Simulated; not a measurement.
# SbF6EuBa2, PBE: a self-consistent calculation at fixed positions

Program: an electronic-structure code (development build), plane waves with its own PAW datasets. The cell is a known structure type with other elements put in, at an estimated volume. It was generated, and needn't be a real material.

## Input

Lengths are in Å, energies in eV and positions fractional. Keys for the starting density, mixing and convergence are left out.

```yaml
crystal:
  lattice:
    - [0.0, 4.372342, 4.372342]
    - [4.372342, 0.0, 4.372342]
    - [4.372342, 4.372342, 0.0]
  atoms:
    - { symbol: Sb, position: [0.0, 0.0, 0.0] }
    - { symbol: F, position: [0.765, 0.235, 0.235] }
    - { symbol: F, position: [0.235, 0.765, 0.235] }
    - { symbol: F, position: [0.235, 0.765, 0.765] }
    - { symbol: F, position: [0.765, 0.235, 0.765] }
    - { symbol: F, position: [0.235, 0.235, 0.765] }
    - { symbol: F, position: [0.765, 0.765, 0.235] }
    - { symbol: Eu, position: [0.5, 0.5, 0.5] }
    - { symbol: Ba, position: [0.25, 0.25, 0.25] }
    - { symbol: Ba, position: [0.75, 0.75, 0.75] }
kpoints:
  mp_grid: { grid: [4, 4, 4], shift: [0.0, 0.0, 0.0] }
magnetization:
  spin_polarized: false
scf:
  occupations: { method: fermi_dirac }
  lower_state_search: "off"
hamiltonian:
  pseudopotentials: { kind: paw }
  xc: pbe
basis:
  ecutwfc: 420
```

## Result

- Free energy: -31996.4408 eV per cell, -3199.6441 eV per atom (its zero depends on the PAW datasets)
- Energy extrapolated to zero smearing: -31995.8979 eV per cell
- Valence electrons: 94
- k-points at the start of the run: 8
- Spin: not polarised

Electrons near each atom are the smooth valence density's integral over a sphere (radii in Å: Sb 1.40, F 0.96, Eu 1.40, Ba 1.40). The spheres may overlap, only waves up to 11 Å⁻¹ are summed, and the values aren't ionic charges.

| Atom | Electrons |
|---|---|
| Sb 1 | 13.61 |
| F 2 | 6.76 |
| F 3 | 6.76 |
| F 4 | 6.76 |
| F 5 | 6.76 |
| F 6 | 6.76 |
| F 7 | 6.76 |
| Eu 8 | 15.05 |
| Ba 9 | 7.46 |
| Ba 10 | 7.46 |

Long-wave Fourier components of the smooth valence density, as its integral over the cell times exp(-iG·r), in electrons:

| h k l | d, Å | Re | Im |
|---|---|---|---|
| 0 0 1 | 5.049 | 2.10 | 0.00 |
| 0 1 0 | 5.049 | 2.10 | 0.00 |
| 1 0 0 | 5.049 | 2.10 | 0.00 |
| 1 1 1 | 5.049 | 2.10 | 0.00 |
| 0 1 1 | 4.372 | 25.0 | 0.00 |
| 1 0 1 | 4.372 | 25.0 | 0.00 |
| 1 1 0 | 4.372 | 25.0 | 0.00 |
| 0 1 -1 | 3.092 | 15.6 | 0.00 |
| 1 0 -1 | 3.092 | 15.6 | 0.00 |
| 1 1 2 | 3.092 | 15.6 | 0.00 |
| 1 -1 0 | 3.092 | 15.6 | 0.00 |
| 1 2 1 | 3.092 | 15.6 | 0.00 |
| 2 1 1 | 3.092 | 15.6 | 0.00 |
| 1 1 -1 | 2.637 | -1.66 | 0.00 |

This state isn't known to be the ground state.
